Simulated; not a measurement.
# Cd2In4Se8, a composed functional: a self-consistent calculation at fixed positions

Program: an electronic-structure code (development build), plane waves with its own PAW datasets. The cell is a known structure type with other elements put in, then strained and with its atoms displaced. It was generated, and needn't be a real material.

## Input

Lengths are in Å, energies in eV and positions fractional. Keys for the starting density, mixing and convergence are left out.

```yaml
crystal:
  lattice:
    - [-0.055774, 5.625747, 5.639083]
    - [5.486265, 0.011227, 5.572082]
    - [5.512406, 5.584887, -0.014914]
  atoms:
    - { symbol: Cd, position: [0.963331, 0.005879, 0.028009] }
    - { symbol: Cd, position: [0.234617, 0.257526, 0.235474] }
    - { symbol: In, position: [0.656468, 0.604188, 0.613487] }
    - { symbol: In, position: [0.14854, 0.610138, 0.601081] }
    - { symbol: In, position: [0.594993, 0.645895, 0.157007] }
    - { symbol: In, position: [0.636012, 0.120146, 0.616581] }
    - { symbol: Se, position: [0.402643, 0.373869, 0.406218] }
    - { symbol: Se, position: [0.423152, 0.87056, 0.849125] }
    - { symbol: Se, position: [0.395993, 0.356593, 0.857981] }
    - { symbol: Se, position: [0.87106, 0.389583, 0.875051] }
    - { symbol: Se, position: [0.845016, 0.386437, 0.372111] }
    - { symbol: Se, position: [0.86303, 0.893156, 0.82894] }
    - { symbol: Se, position: [0.375315, 0.819563, 0.39987] }
    - { symbol: Se, position: [0.855214, 0.854212, 0.4089] }
kpoints:
  mp_grid: { grid: [3, 3, 3], shift: [0.0, 0.0, 0.5] }
magnetization:
  spin_polarized: false
scf:
  occupations: { method: fermi_dirac }
  lower_state_search: "off"
hamiltonian:
  pseudopotentials: { kind: paw }
  xc:
    exchange: { pbe: { weight: 1.0, kappa: 0.752, mu: 0.1921 } }
    correlation: pbesol
basis:
  ecutwfc: 420
```

## Result

- Free energy: -82504.7931 eV per cell, -5893.1995 eV per atom (its zero depends on the PAW datasets)
- Energy extrapolated to zero smearing: -82504.7922 eV per cell
- Valence electrons: 220
- k-points at the start of the run: 14
- Spin: not polarised

Electrons near each atom are the smooth valence density's integral over a sphere (radii in Å: Cd 1.40, In 1.40, Se 1.40). The spheres may overlap, only waves up to 11 Å⁻¹ are summed, and the values aren't ionic charges.

| Atom | Electrons |
|---|---|
| Cd 1 | 18.82 |
| Cd 2 | 18.74 |
| In 3 | 11.51 |
| In 4 | 11.59 |
| In 5 | 11.62 |
| In 6 | 11.73 |
| Se 7 | 15.26 |
| Se 8 | 15.06 |
| Se 9 | 15.16 |
| Se 10 | 15.11 |
| Se 11 | 15.22 |
| Se 12 | 15.12 |
| Se 13 | 15.32 |
| Se 14 | 15.23 |

Long-wave Fourier components of the smooth valence density, as its integral over the cell times exp(-iG·r), in electrons:

| h k l | d, Å | Re | Im |
|---|---|---|---|
| 1 0 0 | 6.506 | -6.96 | 12.2 |
| 0 0 1 | 6.443 | -11.5 | 2.45 |
| 1 1 1 | 6.419 | -12.5 | -9.02 |
| 0 1 0 | 6.403 | -4.02 | 0.26 |
| 1 1 0 | 5.612 | 1.83 | 3.33 |
| 1 0 1 | 5.599 | 0.15 | -3.79 |
| 0 1 1 | 5.527 | 8.58 | -4.54 |
| 2 1 1 | 3.982 | 34.2 | 16.6 |
| 1 0 -1 | 3.967 | 32.7 | 4.08 |
| 0 1 -1 | 3.946 | 31.7 | -15.0 |
| 1 -1 0 | 3.944 | 30.9 | 10.0 |
| 1 1 2 | 3.923 | 34.6 | 8.33 |
| 1 2 1 | 3.909 | 32.8 | 1.40 |
| 2 1 0 | 3.403 | 21.0 | 25.9 |

This state isn't known to be the ground state.
